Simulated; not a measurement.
# SnHgK2Se4, PBE with spin-orbit coupling: a self-consistent calculation at fixed positions

Program: an electronic-structure code (development build), plane waves with its own PAW datasets. The cell matches entry 1535475 of the Crystallography Open Database, at 0.989 times its volume per atom.

## Input

Lengths are in Å, energies in eV and positions fractional. Keys for the starting density, mixing and convergence are left out.

```yaml
crystal:
  lattice:
    - [-4.019058, 4.019058, 3.461936]
    - [4.019058, -4.019058, 3.461936]
    - [4.019058, 4.019058, -3.461936]
  atoms:
    - { symbol: Sn, position: [0.5, 0.5, 0.0] }
    - { symbol: Hg, position: [0.0, 0.0, 0.0] }
    - { symbol: K, position: [0.5, 0.0, 0.5] }
    - { symbol: K, position: [0.0, 0.5, 0.5] }
    - { symbol: Se, position: [0.5641, 0.5641, 0.6556] }
    - { symbol: Se, position: [0.4359, 0.0915, 0.0] }
    - { symbol: Se, position: [0.9085, 0.9085, 0.3444] }
    - { symbol: Se, position: [0.0915, 0.4359, 0.0] }
kpoints:
  mp_grid: { grid: [4, 4, 3], shift: [0.5, 0.5, 0.0] }
magnetization:
  noncollinear: true
  spin_orbit: true
scf:
  occupations: { method: fermi_dirac }
hamiltonian:
  pseudopotentials: { kind: paw_fr }
  xc: pbe
basis:
  ecutwfc: 420
```

## Result

- Free energy: -44838.7183 eV per cell, -5604.8398 eV per atom (its zero depends on the PAW datasets)
- Energy extrapolated to zero smearing: -44838.7182 eV per cell
- Valence electrons: 116
- k-points at the start of the run: 16
- Spin: spinor wavefunctions, with every site's spin moment under 0.01 μB

Electrons near each atom are the smooth valence density's integral over a sphere (radii in Å: Sn 1.40, Hg 1.40, K 1.40, Se 1.40). The spheres may overlap, only waves up to 11 Å⁻¹ are summed, and the values aren't ionic charges.

| Atom | Electrons |
|---|---|
| Sn 1 | 12.32 |
| Hg 2 | 18.60 |
| K 3 | 7.82 |
| K 4 | 7.82 |
| Se 5 | 15.03 |
| Se 6 | 15.03 |
| Se 7 | 15.03 |
| Se 8 | 15.03 |

Long-wave Fourier components of the smooth valence density, as its integral over the cell times exp(-iG·r), in electrons:

| h k l | d, Å | Re | Im |
|---|---|---|---|
| 0 0 1 | 5.684 | 26.8 | 0.00 |
| 1 -1 0 | 5.684 | 26.8 | 0.00 |
| 0 1 0 | 5.246 | 3.37 | 0.00 |
| 0 1 -1 | 5.246 | 3.37 | 0.00 |
| 1 0 0 | 5.246 | 3.37 | 0.00 |
| 1 0 -1 | 5.246 | 3.37 | 0.00 |
| 1 -1 1 | 4.019 | 9.03 | 0.00 |
| 1 -1 -1 | 4.019 | 9.03 | 0.00 |
| 1 1 -1 | 3.462 | -12.8 | 0.00 |
| 2 -1 0 | 3.190 | 5.63 | 33.1 |
| 2 -1 -1 | 3.190 | 5.63 | 33.1 |
| 0 1 1 | 3.190 | 5.63 | -33.1 |
| 0 1 -2 | 3.190 | 5.63 | -33.1 |
| 1 0 1 | 3.190 | 5.63 | -33.1 |

This state isn't known to be the ground state.
